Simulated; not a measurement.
# YbCr, PBE with spin-orbit coupling: a self-consistent calculation at fixed positions

Program: an electronic-structure code (development build), plane waves with its own PAW datasets. The cell is a known structure type with other elements put in, at an estimated volume. It was generated, and needn't be a real material.

## Input

Lengths are in Å, energies in eV and positions fractional. Keys for the starting density, mixing and convergence are left out.

```yaml
crystal:
  lattice:
    - [3.33574654, 0.0, 0.0]
    - [0.0, 3.33574654, 0.0]
    - [0.0, 0.0, 3.33574654]
  atoms:
    - { symbol: Yb, position: [0.0, 0.0, 0.0], spin: 1, spin_axis: [1.0, 0.0, 0.0] }
    - { symbol: Cr, position: [0.5, 0.5, 0.5], spin: 3, spin_axis: [1.0, 0.0, 0.0] }
kpoints:
  mp_grid: { grid: [5, 5, 5], shift: [0.5, 0.5, 0.5] }
magnetization:
  noncollinear: true
  spin_orbit: true
scf:
  occupations: { method: fermi_dirac }
hamiltonian:
  pseudopotentials: { kind: paw_fr }
  xc: pbe
basis:
  ecutwfc: 420
```

## Result

- Free energy: -17187.5833 eV per cell, -8593.7916 eV per atom (its zero depends on the PAW datasets)
- Energy extrapolated to zero smearing: -17187.5106 eV per cell
- Valence electrons: 38
- k-points at the start of the run: 18
- Spin: spinor wavefunctions
- Total spin moment of the cell: about (3.3, 0.0, 0.0) μB

Electrons near each atom are the smooth valence density's integral over a sphere (radii in Å: Yb 1.40, Cr 1.40). The spheres may overlap, only waves up to 11 Å⁻¹ are summed, and the values aren't ionic charges. The spin moments are the program's own, under a smooth weight round each atom that overlaps its neighbours', so an atom can show some of a neighbour's spin and they needn't add up to the total.

| Atom | Electrons | Spin moment (x, y, z), μB |
|---|---|---|
| Yb 1 | 22.30 | 0.33, 0.00, 0.00 |
| Cr 2 | 13.26 | 2.48, 0.00, 0.00 |

Long-wave Fourier components of the smooth valence density, as its integral over the cell times exp(-iG·r), in electrons:

| h k l | d, Å | Re | Im |
|---|---|---|---|
| 0 0 1 | 3.336 | 7.37 | 0.00 |
| 0 1 0 | 3.336 | 7.37 | 0.00 |
| 1 0 0 | 3.336 | 7.37 | 0.00 |
| 0 1 1 | 2.359 | 21.6 | 0.00 |
| 0 1 -1 | 2.359 | 21.6 | 0.00 |
| 1 0 1 | 2.359 | 21.6 | 0.00 |
| 1 0 -1 | 2.359 | 21.6 | 0.00 |
| 1 1 0 | 2.359 | 21.6 | 0.00 |
| 1 -1 0 | 2.359 | 21.6 | 0.00 |
| 1 1 1 | 1.926 | 5.04 | 0.00 |
| 1 1 -1 | 1.926 | 5.04 | 0.00 |
| 1 -1 1 | 1.926 | 5.04 | 0.00 |
| 1 -1 -1 | 1.926 | 5.04 | 0.00 |
| 0 0 2 | 1.668 | 14.8 | 0.00 |

This state isn't known to be the ground state.
